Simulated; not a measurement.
# PtRb2Cl6, PBE +U: a self-consistent calculation at fixed positions

Program: an electronic-structure code (development build), plane waves with its own PAW datasets. The cell is strained, with displaced atoms. It was generated, and needn't be a real material.

## Input

Lengths are in Å, energies in eV and positions fractional. Keys for the starting density, mixing and convergence are left out.

```yaml
crystal:
  lattice:
    - [0.03791, 4.868648, 4.962378]
    - [4.925998, -0.027438, 5.027726]
    - [4.889382, 4.897379, 0.009179]
  atoms:
    - { symbol: Pt, position: [0.00646, 0.996537, 0.038672] }
    - { symbol: Rb, position: [0.235522, 0.238204, 0.236853] }
    - { symbol: Rb, position: [0.740732, 0.748191, 0.783339] }
    - { symbol: Cl, position: [0.749512, 0.250461, 0.228158] }
    - { symbol: Cl, position: [0.24311, 0.751824, 0.234037] }
    - { symbol: Cl, position: [0.248933, 0.772818, 0.756637] }
    - { symbol: Cl, position: [0.729, 0.22884, 0.773798] }
    - { symbol: Cl, position: [0.220573, 0.220708, 0.812136] }
    - { symbol: Cl, position: [0.755586, 0.771261, 0.247261] }
kpoints:
  mp_grid: { grid: [3, 3, 3], shift: [0.0, 0.5, 0.0] }
magnetization:
  spin_polarized: false
scf:
  occupations: { method: gaussian, width: 0.2277 }
  lower_state_search: "off"
hamiltonian:
  pseudopotentials: { kind: paw }
  xc: pbe
  hubbard:
    projectors: all-electron-ortho-atomic
    sites: [{ species: Pt, l: d, u_eff: 3.98 }]
basis:
  ecutwfc: 420
```

## Result

- Free energy: -25542.3923 eV per cell, -2838.0436 eV per atom (its zero depends on the PAW datasets)
- Energy extrapolated to zero smearing: -25542.3923 eV per cell
- Valence electrons: 78
- k-points at the start of the run: 14
- Spin: not polarised

Electrons near each atom are the smooth valence density's integral over a sphere (radii in Å: Pt 1.40, Rb 1.40, Cl 1.28). The spheres may overlap, only waves up to 11 Å⁻¹ are summed, and the values aren't ionic charges.

| Atom | Electrons |
|---|---|
| Pt 1 | 17.39 |
| Rb 2 | 7.46 |
| Rb 3 | 7.46 |
| Cl 4 | 6.34 |
| Cl 5 | 6.40 |
| Cl 6 | 6.17 |
| Cl 7 | 6.14 |
| Cl 8 | 6.35 |
| Cl 9 | 6.22 |

Eigenvalues of the Hubbard occupation matrices (for one spin):

- Pt 1 5d: 0.62 0.63 0.99 0.99 0.99

Long-wave Fourier components of the smooth valence density, as its integral over the cell times exp(-iG·r), in electrons:

| h k l | d, Å | Re | Im |
|---|---|---|---|
| 0 1 0 | 5.736 | 19.3 | 0.38 |
| 1 1 1 | 5.694 | 14.8 | -3.98 |
| 0 0 1 | 5.680 | 21.6 | -4.10 |
| 1 0 0 | 5.636 | 16.2 | -0.46 |
| 1 1 0 | 4.990 | 12.8 | -2.00 |
| 1 0 1 | 4.896 | 11.9 | -5.56 |
| 0 1 1 | 4.888 | 12.3 | -4.01 |
| 1 2 1 | 3.518 | 13.2 | 0.87 |
| 0 1 -1 | 3.515 | 13.8 | 0.85 |
| 2 1 1 | 3.475 | 12.7 | -4.20 |
| 1 0 -1 | 3.466 | 13.5 | 2.99 |
| 1 1 2 | 3.460 | 11.2 | -9.18 |
| 1 -1 0 | 3.459 | 13.3 | -0.93 |
| 1 2 0 | 3.020 | 9.44 | -0.30 |

This state isn't known to be the ground state.
